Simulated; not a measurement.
# ZrSnP, PBE: a self-consistent calculation at fixed positions

Program: an electronic-structure code (development build), plane waves with its own PAW datasets. The cell is a known structure type with other elements put in, then strained and with its atoms displaced. It was generated, and needn't be a real material.

## Input

Lengths are in Å, energies in eV and positions fractional. Keys for the starting density, mixing and convergence are left out.

```yaml
crystal:
  lattice:
    - [-0.015013, 3.250419, 3.236512]
    - [3.245495, 0.014339, 3.207161]
    - [3.31504, 3.290613, -0.055207]
  atoms:
    - { symbol: Zr, position: [0.036092, 0.006601, 0.974808] }
    - { symbol: Sn, position: [0.215306, 0.245302, 0.272161] }
    - { symbol: P, position: [0.486829, 0.531834, 0.484924] }
kpoints:
  mp_grid: { grid: [5, 5, 5], shift: [0.0, 0.0, 0.0] }
magnetization:
  spin_polarized: false
scf:
  occupations: { method: fermi_dirac }
  lower_state_search: "off"
hamiltonian:
  pseudopotentials: { kind: paw }
  xc: pbe
basis:
  ecutwfc: 420
```

## Result

- Free energy: -10962.0836 eV per cell, -3654.0279 eV per atom (its zero depends on the PAW datasets)
- Energy extrapolated to zero smearing: -10962.0235 eV per cell
- Valence electrons: 31
- k-points at the start of the run: 63
- Spin: not polarised

Electrons near each atom are the smooth valence density's integral over a sphere (radii in Å: Zr 1.40, Sn 1.40, P 1.39). The spheres may overlap, only waves up to 11 Å⁻¹ are summed, and the values aren't ionic charges.

| Atom | Electrons |
|---|---|
| Zr 1 | 10.05 |
| Sn 2 | 12.60 |
| P 3 | 4.31 |

Long-wave Fourier components of the smooth valence density, as its integral over the cell times exp(-iG·r), in electrons:

| h k l | d, Å | Re | Im |
|---|---|---|---|
| 0 0 1 | 3.835 | 3.34 | -8.76 |
| 1 0 0 | 3.773 | 6.73 | -11.4 |
| 1 1 1 | 3.750 | 3.65 | 8.83 |
| 0 1 0 | 3.728 | 5.08 | -9.41 |
| 0 1 1 | 3.287 | -0.24 | 1.53 |
| 1 0 1 | 3.263 | -0.28 | -0.79 |
| 1 1 0 | 3.249 | -0.25 | -4.14 |
| 1 0 -1 | 2.341 | 10.7 | 0.60 |
| 1 1 2 | 2.335 | 11.1 | 0.07 |
| 0 1 -1 | 2.311 | 10.9 | 0.01 |
| 1 -1 0 | 2.297 | 11.0 | 0.61 |
| 2 1 1 | 2.293 | 10.5 | 0.66 |
| 1 2 1 | 2.281 | 10.8 | 0.08 |
| 0 1 2 | 2.003 | 4.02 | 5.79 |

This state isn't known to be the ground state.
